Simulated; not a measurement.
# Al2F10Ti2, a composed functional: a self-consistent calculation at fixed positions

Program: an electronic-structure code (development build), plane waves with its own PAW datasets. The cell is a known structure type with other elements put in, at an estimated volume. It was generated, and needn't be a real material.

## Input

Lengths are in Å, energies in eV and positions fractional. Keys for the starting density, mixing and convergence are left out.

```yaml
crystal:
  lattice:
    - [-9.54358, 0.0, 0.0]
    - [0.0, 0.0, 3.581344]
    - [0.0, 4.926848, 1.790672]
  atoms:
    - { symbol: Al, position: [0.75, 0.818, 0.408] }
    - { symbol: Al, position: [0.25, 0.226, 0.592] }
    - { symbol: F, position: [0.885, 0.721, 0.658] }
    - { symbol: F, position: [0.115, 0.379, 0.342] }
    - { symbol: F, position: [0.615, 0.721, 0.658] }
    - { symbol: F, position: [0.385, 0.379, 0.342] }
    - { symbol: F, position: [0.75, 0.286, 0.392] }
    - { symbol: F, position: [0.25, 0.678, 0.608] }
    - { symbol: F, position: [0.888, 0.938, 0.124] }
    - { symbol: F, position: [0.112, 0.062, 0.876] }
    - { symbol: F, position: [0.612, 0.938, 0.124] }
    - { symbol: F, position: [0.388, 0.062, 0.876] }
    - { symbol: Ti, position: [0.0, 0.499, 0.0] }
    - { symbol: Ti, position: [0.5, 0.499, 0.0] }
kpoints:
  mp_grid: { grid: [2, 5, 4], shift: [0.0, 0.5, 0.0] }
magnetization:
  spin_polarized: false
scf:
  occupations: { method: fermi_dirac }
  lower_state_search: "off"
hamiltonian:
  pseudopotentials: { kind: paw }
  xc:
    exchange: { pbe: { weight: 1.0, kappa: 0.622, mu: 0.1481 } }
    correlation: { pbe: { weight: 1.0, beta: 0.0649 } }
basis:
  ecutwfc: 420
```

## Result

- Free energy: -14029.9759 eV per cell, -1002.1411 eV per atom (its zero depends on the PAW datasets)
- Energy extrapolated to zero smearing: -14029.6728 eV per cell
- Valence electrons: 100
- k-points at the start of the run: 22
- Spin: not polarised

Electrons near each atom are the smooth valence density's integral over a sphere (radii in Å: Al 1.40, F 0.96, Ti 1.40). The spheres may overlap, only waves up to 11 Å⁻¹ are summed, and the values aren't ionic charges.

| Atom | Electrons |
|---|---|
| Al 1 | 4.61 |
| Al 2 | 4.61 |
| F 3 | 6.78 |
| F 4 | 6.78 |
| F 5 | 6.78 |
| F 6 | 6.78 |
| F 7 | 6.83 |
| F 8 | 6.83 |
| F 9 | 6.74 |
| F 10 | 6.74 |
| F 11 | 6.74 |
| F 12 | 6.74 |
| Ti 13 | 11.04 |
| Ti 14 | 11.04 |

Long-wave Fourier components of the smooth valence density, as its integral over the cell times exp(-iG·r), in electrons:

| h k l | d, Å | Re | Im |
|---|---|---|---|
| 0 0 1 | 4.927 | 11.0 | 0.00 |
| 2 0 0 | 4.772 | 10.8 | 0.00 |
| 1 0 1 | 4.378 | 6.56 | 0.00 |
| 1 0 -1 | 4.378 | -6.56 | 0.00 |
| 2 0 1 | 3.428 | 27.0 | 0.00 |
| 2 0 -1 | 3.428 | 27.0 | 0.00 |
| 0 1 0 | 3.366 | -8.57 | 2.82 |
| 0 1 1 | 3.366 | -8.57 | 2.82 |
| 1 1 0 | 3.174 | -8.31 | 5.49 |
| 1 1 1 | 3.174 | 8.31 | -5.49 |
| 1 -1 0 | 3.174 | 8.31 | 5.49 |
| 1 -1 -1 | 3.174 | -8.31 | -5.49 |
| 2 1 0 | 2.751 | -8.45 | 0.72 |
| 2 1 1 | 2.751 | -8.45 | 0.72 |

This state isn't known to be the ground state.
